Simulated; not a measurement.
# Pr4Zr2, PBE: a self-consistent calculation at fixed positions

Program: an electronic-structure code (development build), plane waves with its own PAW datasets. The cell is a known structure type with other elements put in, at an estimated volume. It was generated, and needn't be a real material.

## Input

Lengths are in Å, energies in eV and positions fractional. Keys for the starting density, mixing and convergence are left out.

```yaml
crystal:
  lattice:
    - [0.0, 4.52367413, 4.52367413]
    - [4.52367413, 0.0, 4.52367413]
    - [4.52367413, 4.52367413, 0.0]
  atoms:
    - { symbol: Pr, position: [0.625, 0.625, 0.625], spin: 2.0 }
    - { symbol: Pr, position: [0.125, 0.625, 0.625], spin: 2.0 }
    - { symbol: Pr, position: [0.625, 0.625, 0.125], spin: 2.0 }
    - { symbol: Pr, position: [0.625, 0.125, 0.625], spin: 2.0 }
    - { symbol: Zr, position: [0.0, 0.0, 0.0], spin: 0.0 }
    - { symbol: Zr, position: [0.25, 0.25, 0.25], spin: 0.0 }
kpoints:
  mp_grid: { grid: [4, 4, 4], shift: [0.0, 0.0, 0.0] }
magnetization:
  spin_polarized: true
scf:
  occupations: { method: fermi_dirac }
hamiltonian:
  pseudopotentials: { kind: paw }
  xc: pbe
basis:
  ecutwfc: 420
```

## Result

- Free energy: -36103.5591 eV per cell, -6017.2598 eV per atom (its zero depends on the PAW datasets)
- Energy extrapolated to zero smearing: -36103.0586 eV per cell
- Valence electrons: 76
- k-points at the start of the run: 36 (the crystal's symmetry wasn't imposed)
- Spin: collinear
- Total spin moment of the cell: about 11.0 μB

Electrons near each atom are the smooth valence density's integral over a sphere (radii in Å: Pr 1.40, Zr 1.40). The spheres may overlap, only waves up to 11 Å⁻¹ are summed, and the values aren't ionic charges. The spin moments are the program's own, from other spheres that don't overlap.

| Atom | Electrons | Spin moment, μB |
|---|---|---|
| Pr 1 | 10.64 | 2.27 |
| Pr 2 | 10.64 | 2.27 |
| Pr 3 | 10.64 | 2.27 |
| Pr 4 | 10.64 | 2.27 |
| Zr 5 | 9.72 | 0.23 |
| Zr 6 | 9.72 | 0.23 |

Long-wave Fourier components of the smooth valence density, as its integral over the cell times exp(-iG·r), in electrons:

| h k l | d, Å | Re | Im |
|---|---|---|---|
| 0 0 1 | 5.223 | -4.35 | 4.35 |
| 0 1 0 | 5.223 | -4.35 | 4.35 |
| 1 0 0 | 5.223 | -4.35 | 4.35 |
| 1 1 1 | 5.223 | -4.35 | -4.35 |
| 0 1 -1 | 3.199 | 12.6 | 0.00 |
| 1 0 -1 | 3.199 | 12.6 | 0.00 |
| 1 1 2 | 3.199 | 12.6 | 0.00 |
| 1 2 1 | 3.199 | 12.6 | 0.00 |
| 1 -1 0 | 3.199 | 12.6 | 0.00 |
| 2 1 1 | 3.199 | 12.6 | 0.00 |
| 0 1 2 | 2.728 | 11.9 | 11.9 |
| 0 2 1 | 2.728 | 11.9 | 11.9 |
| 1 0 2 | 2.728 | 11.9 | 11.9 |
| 1 1 -1 | 2.728 | 11.9 | -11.9 |

This state isn't known to be the ground state. An open f shell has many self-consistent states, and a run often ends in a higher one.
